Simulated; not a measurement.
# IYbBi2O4, PBE: a self-consistent calculation at fixed positions

Program: an electronic-structure code (development build), plane waves with its own PAW datasets. The cell is strained, with displaced atoms. It was generated, and needn't be a real material.

## Input

Lengths are in Å, energies in eV and positions fractional. Keys for the starting density, mixing and convergence are left out.

```yaml
crystal:
  lattice:
    - [3.875784, -0.021558, -0.071421]
    - [-0.021558, 3.902699, 0.015968]
    - [-0.17598, 0.039345, 9.518889]
  atoms:
    - { symbol: I, position: [0.992107, 0.01005, 0.50238] }
    - { symbol: Yb, position: [0.017112, 0.972935, 0.010739] }
    - { symbol: Bi, position: [0.472118, 0.524879, 0.738222] }
    - { symbol: Bi, position: [0.518215, 0.49291, 0.261256] }
    - { symbol: O, position: [0.530683, 0.027343, 0.850299] }
    - { symbol: O, position: [0.005941, 0.491848, 0.858808] }
    - { symbol: O, position: [0.492433, 0.027986, 0.134269] }
    - { symbol: O, position: [0.042617, 0.51601, 0.130803] }
kpoints:
  mp_grid: { grid: [5, 5, 2], shift: [0.5, 0.5, 0.5] }
magnetization:
  spin_polarized: false
scf:
  occupations: { method: fermi_dirac }
  lower_state_search: "off"
hamiltonian:
  pseudopotentials: { kind: paw }
  xc: pbe
basis:
  ecutwfc: 420
```

## Result

- Free energy: -48373.7131 eV per cell, -6046.7141 eV per atom (its zero depends on the PAW datasets)
- Energy extrapolated to zero smearing: -48373.5785 eV per cell
- Valence electrons: 95
- k-points at the start of the run: 25
- Spin: not polarised

Electrons near each atom are the smooth valence density's integral over a sphere (radii in Å: I 1.40, Yb 1.40, Bi 1.40, O 0.95). The spheres may overlap, only waves up to 11 Å⁻¹ are summed, and the values aren't ionic charges.

| Atom | Electrons |
|---|---|
| I 1 | 15.13 |
| Yb 2 | 22.16 |
| Bi 3 | 12.76 |
| Bi 4 | 12.70 |
| O 5 | 5.65 |
| O 6 | 5.65 |
| O 7 | 5.70 |
| O 8 | 5.71 |

Long-wave Fourier components of the smooth valence density, as its integral over the cell times exp(-iG·r), in electrons:

| h k l | d, Å | Re | Im |
|---|---|---|---|
| 0 0 1 | 9.514 | 19.8 | -0.64 |
| 0 0 2 | 4.757 | 7.65 | -3.47 |
| 0 1 0 | 3.902 | 11.1 | 1.95 |
| 1 0 0 | 3.874 | 11.3 | -2.77 |
| 1 0 -1 | 3.635 | 7.15 | -2.24 |
| 0 1 1 | 3.621 | 6.16 | 1.92 |
| 0 1 -1 | 3.600 | 8.18 | 3.62 |
| 1 0 1 | 3.542 | 8.62 | -3.92 |
| 0 0 3 | 3.171 | -6.49 | -4.92 |
| 1 0 -2 | 3.059 | 45.6 | 1.16 |
| 0 1 2 | 3.029 | 42.4 | -0.98 |
| 0 1 -2 | 3.005 | 39.7 | 4.05 |
| 1 0 2 | 2.951 | 39.0 | -2.97 |
| 1 -1 0 | 2.764 | 21.2 | -1.78 |

This state isn't known to be the ground state.
